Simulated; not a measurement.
# GaTiFe2, PBE: a self-consistent calculation at fixed positions

Program: an electronic-structure code (development build), plane waves with its own PAW datasets. The cell is strained, with displaced atoms. It was generated, and needn't be a real material.

## Input

Lengths are in Å, energies in eV and positions fractional. Keys for the starting density, mixing and convergence are left out.

```yaml
crystal:
  lattice:
    - [-0.02434, 3.003288, 3.007375]
    - [3.024457, -0.003059, 2.986094]
    - [2.960985, 2.918535, 0.060412]
  atoms:
    - { symbol: Ga, position: [0.060865, 0.004572, 0.987707] }
    - { symbol: Ti, position: [0.552126, 0.386919, 0.518793] }
    - { symbol: Fe, position: [0.189852, 0.324205, 0.297944] }
    - { symbol: Fe, position: [0.754029, 0.73113, 0.750373] }
kpoints:
  mp_grid: { grid: [5, 5, 5], shift: [0.0, 0.0, 0.5] }
magnetization:
  spin_polarized: false
scf:
  occupations: { method: fermi_dirac }
  lower_state_search: "off"
hamiltonian:
  pseudopotentials: { kind: paw }
  xc: pbe
basis:
  ecutwfc: 420
```

## Result

- Free energy: -15243.6176 eV per cell, -3810.9044 eV per atom (its zero depends on the PAW datasets)
- Energy extrapolated to zero smearing: -15243.5486 eV per cell
- Valence electrons: 57
- k-points at the start of the run: 63
- Spin: not polarised

Electrons near each atom are the smooth valence density's integral over a sphere (radii in Å: Ga 1.40, Ti 1.40, Fe 1.40). The spheres may overlap, only waves up to 11 Å⁻¹ are summed, and the values aren't ionic charges.

| Atom | Electrons |
|---|---|
| Ga 1 | 12.58 |
| Ti 2 | 11.41 |
| Fe 3 | 16.08 |
| Fe 4 | 15.98 |

Long-wave Fourier components of the smooth valence density, as the integral over the cell of the density times exp(-iG·r), in electrons:

| h k l | d, Å | Re | Im |
|---|---|---|---|
| 1 0 0 | 3.489 | 6.30 | -0.15 |
| 0 1 0 | 3.454 | -3.41 | -4.38 |
| 1 1 1 | 3.451 | 7.28 | -6.23 |
| 0 0 1 | 3.358 | -1.91 | 2.24 |
| 0 1 1 | 3.004 | -4.48 | 11.3 |
| 1 1 0 | 2.966 | -7.73 | -0.95 |
| 1 0 1 | 2.961 | -7.60 | -6.44 |
| 1 -1 0 | 2.141 | 24.2 | -1.61 |
| 2 1 1 | 2.125 | 28.3 | -4.60 |
| 1 2 1 | 2.125 | 24.1 | -3.15 |
| 1 0 -1 | 2.096 | 26.9 | 1.06 |
| 1 1 2 | 2.078 | 27.2 | -5.83 |
| 0 1 -1 | 2.067 | 27.5 | 2.57 |
| 0 2 1 | 1.824 | 14.3 | -8.86 |

This state isn't known to be the ground state. Spin polarisation was switched off, and a magnetic state may lie much lower.
